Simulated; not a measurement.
# Na2Hf2F8, a composed functional: a self-consistent calculation at fixed positions

Program: an electronic-structure code (development build), plane waves with its own PAW datasets. The cell is a known structure type with other elements put in, at an estimated volume. It was generated, and needn't be a real material.

## Input

Lengths are in Å, energies in eV and positions fractional. Keys for the starting density, mixing and convergence are left out.

```yaml
crystal:
  lattice:
    - [5.930374, 0.0, 0.0]
    - [0.0, 5.041076, 0.0]
    - [-1.895154, 0.0, 5.624839]
  atoms:
    - { symbol: Na, position: [0.5, 0.5, 0.0] }
    - { symbol: Na, position: [0.5, 0.0, 0.5] }
    - { symbol: Hf, position: [0.0, 0.5, 0.5] }
    - { symbol: Hf, position: [0.0, 0.0, 0.0] }
    - { symbol: F, position: [0.878, 0.767, 0.66] }
    - { symbol: F, position: [0.122, 0.267, 0.84] }
    - { symbol: F, position: [0.122, 0.233, 0.34] }
    - { symbol: F, position: [0.878, 0.733, 0.16] }
    - { symbol: F, position: [0.304, 0.651, 0.615] }
    - { symbol: F, position: [0.696, 0.151, 0.885] }
    - { symbol: F, position: [0.696, 0.349, 0.385] }
    - { symbol: F, position: [0.304, 0.849, 0.115] }
kpoints:
  mp_grid: { grid: [3, 4, 3], shift: [0.0, 0.5, 0.0] }
magnetization:
  spin_polarized: false
scf:
  occupations: { method: fermi_dirac, width: 0.1073 }
  lower_state_search: "off"
hamiltonian:
  pseudopotentials: { kind: paw }
  xc: { exchange: r2scan, correlation: pbesol }
total_charge: 2
basis:
  ecutwfc: 500
```

## Result

- Free energy: -40996.9551 eV per cell, -3416.4129 eV per atom (its zero depends on the PAW datasets)
- Energy extrapolated to zero smearing: -40996.9551 eV per cell
- Valence electrons: 124
- k-points at the start of the run: 10
- Spin: not polarised

Electrons near each atom are the smooth valence density's integral over a sphere (radii in Å: Na 1.40, Hf 1.40, F 0.96). The spheres may overlap, only waves up to 11 Å⁻¹ are summed, and the values aren't ionic charges.

| Atom | Electrons |
|---|---|
| Na 1 | 8.26 |
| Na 2 | 8.26 |
| Hf 3 | 24.68 |
| Hf 4 | 24.68 |
| F 5 | 6.82 |
| F 6 | 6.82 |
| F 7 | 6.82 |
| F 8 | 6.82 |
| F 9 | 6.82 |
| F 10 | 6.82 |
| F 11 | 6.82 |
| F 12 | 6.82 |

Long-wave Fourier components of the smooth valence density, as its integral over the cell times exp(-iG·r), in electrons:

| h k l | d, Å | Re | Im |
|---|---|---|---|
| 1 0 0 | 5.620 | 38.6 | 0.00 |
| 0 1 1 | 3.754 | 33.8 | 0.00 |
| 0 1 -1 | 3.754 | 33.8 | 0.00 |
| 1 1 0 | 3.753 | 2.10 | 0.00 |
| 1 -1 0 | 3.753 | -2.10 | 0.00 |
| 1 1 -1 | 3.483 | 57.3 | 0.00 |
| 1 -1 -1 | 3.483 | 57.3 | 0.00 |
| 1 0 -2 | 2.915 | 20.0 | 0.00 |
| 1 1 1 | 2.853 | 33.4 | 0.00 |
| 1 -1 1 | 2.853 | 33.4 | 0.00 |
| 0 0 2 | 2.812 | 39.9 | 0.00 |
| 2 0 0 | 2.810 | 30.2 | 0.00 |
| 1 1 -2 | 2.523 | 0.03 | 0.00 |
| 1 -1 -2 | 2.523 | -0.03 | 0.00 |

This state isn't known to be the ground state.
